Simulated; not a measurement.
# O8TaCs3, r2SCAN with spin-orbit coupling: a self-consistent calculation at fixed positions

Program: an electronic-structure code (development build), plane waves with its own PAW datasets. The cell is a known structure type with other elements put in, then strained and with its atoms displaced. It was generated, and needn't be a real material.

## Input

Lengths are in Å, energies in eV and positions fractional. Keys for the starting density, mixing and convergence are left out.

```yaml
crystal:
  lattice:
    - [-3.669159, 3.702307, 4.231369]
    - [3.72851, -3.583717, 4.179544]
    - [3.689233, 3.603791, -4.127621]
  atoms:
    - { symbol: O, position: [0.344581, 0.346346, 0.256088] }
    - { symbol: O, position: [0.646327, 0.931497, 0.000216] }
    - { symbol: O, position: [0.08521, 0.079611, 0.755338] }
    - { symbol: O, position: [0.910775, 0.656508, 0.981374] }
    - { symbol: Ta, position: [0.987521, 0.003661, 0.980084] }
    - { symbol: Cs, position: [0.508509, 0.539224, 0.002914] }
    - { symbol: O, position: [0.276267, 0.288699, 0.442455] }
    - { symbol: O, position: [0.725683, 0.151639, 0.977171] }
    - { symbol: O, position: [0.82948, 0.831785, 0.54662] }
    - { symbol: O, position: [0.157717, 0.713979, 0.986135] }
    - { symbol: Cs, position: [0.730023, 0.228737, 0.484264] }
    - { symbol: Cs, position: [0.246946, 0.75401, 0.516406] }
kpoints:
  mp_grid: { grid: [3, 3, 4], shift: [0.5, 0.5, 0.5] }
magnetization:
  noncollinear: true
  spin_orbit: true
scf:
  occupations: { method: fermi_dirac }
hamiltonian:
  pseudopotentials: { kind: paw_fr }
  xc: r2scan
basis:
  ecutwfc: 500
```

## Result

- Free energy: -31481.2415 eV per cell, -2623.4368 eV per atom (its zero depends on the PAW datasets)
- Energy extrapolated to zero smearing: -31481.2414 eV per cell
- Valence electrons: 88
- k-points at the start of the run: 18
- Spin: spinor wavefunctions, with every site's spin moment under 0.01 μB

Electrons near each atom are the smooth valence density's integral over a sphere (radii in Å: O 0.95, Ta 1.40, Cs 1.40). The spheres may overlap, only waves up to 11 Å⁻¹ are summed, and the values aren't ionic charges.

| Atom | Electrons |
|---|---|
| O 1 | 5.51 |
| O 2 | 5.61 |
| O 3 | 5.55 |
| O 4 | 5.53 |
| Ta 5 | 10.79 |
| Cs 6 | 6.73 |
| O 7 | 5.48 |
| O 8 | 5.58 |
| O 9 | 5.46 |
| O 10 | 5.49 |
| Cs 11 | 6.73 |
| Cs 12 | 6.73 |

Long-wave Fourier components of the smooth valence density, as the integral over the cell of the density times exp(-iG·r), in electrons:

| h k l | d, Å | Re | Im |
|---|---|---|---|
| 0 1 0 | 5.601 | 11.8 | 1.45 |
| 1 0 0 | 5.593 | 9.92 | 1.19 |
| 1 0 -1 | 5.524 | 11.0 | -1.26 |
| 0 1 -1 | 5.438 | 12.3 | -0.89 |
| 0 0 1 | 5.218 | 15.0 | 2.63 |
| 1 -1 0 | 5.191 | 13.9 | 2.69 |
| 1 1 -1 | 4.204 | 0.93 | -3.61 |
| 1 -1 -1 | 3.709 | 0.20 | 2.21 |
| 1 -1 1 | 3.652 | 1.39 | 1.18 |
| 1 1 0 | 3.323 | 9.68 | 17.0 |
| 2 0 -1 | 3.284 | 10.8 | -14.6 |
| 0 2 -1 | 3.251 | 9.49 | -19.0 |
| 1 1 -2 | 3.227 | 10.0 | 14.0 |
| 0 1 1 | 3.110 | 0.15 | 15.6 |

This state isn't known to be the ground state.
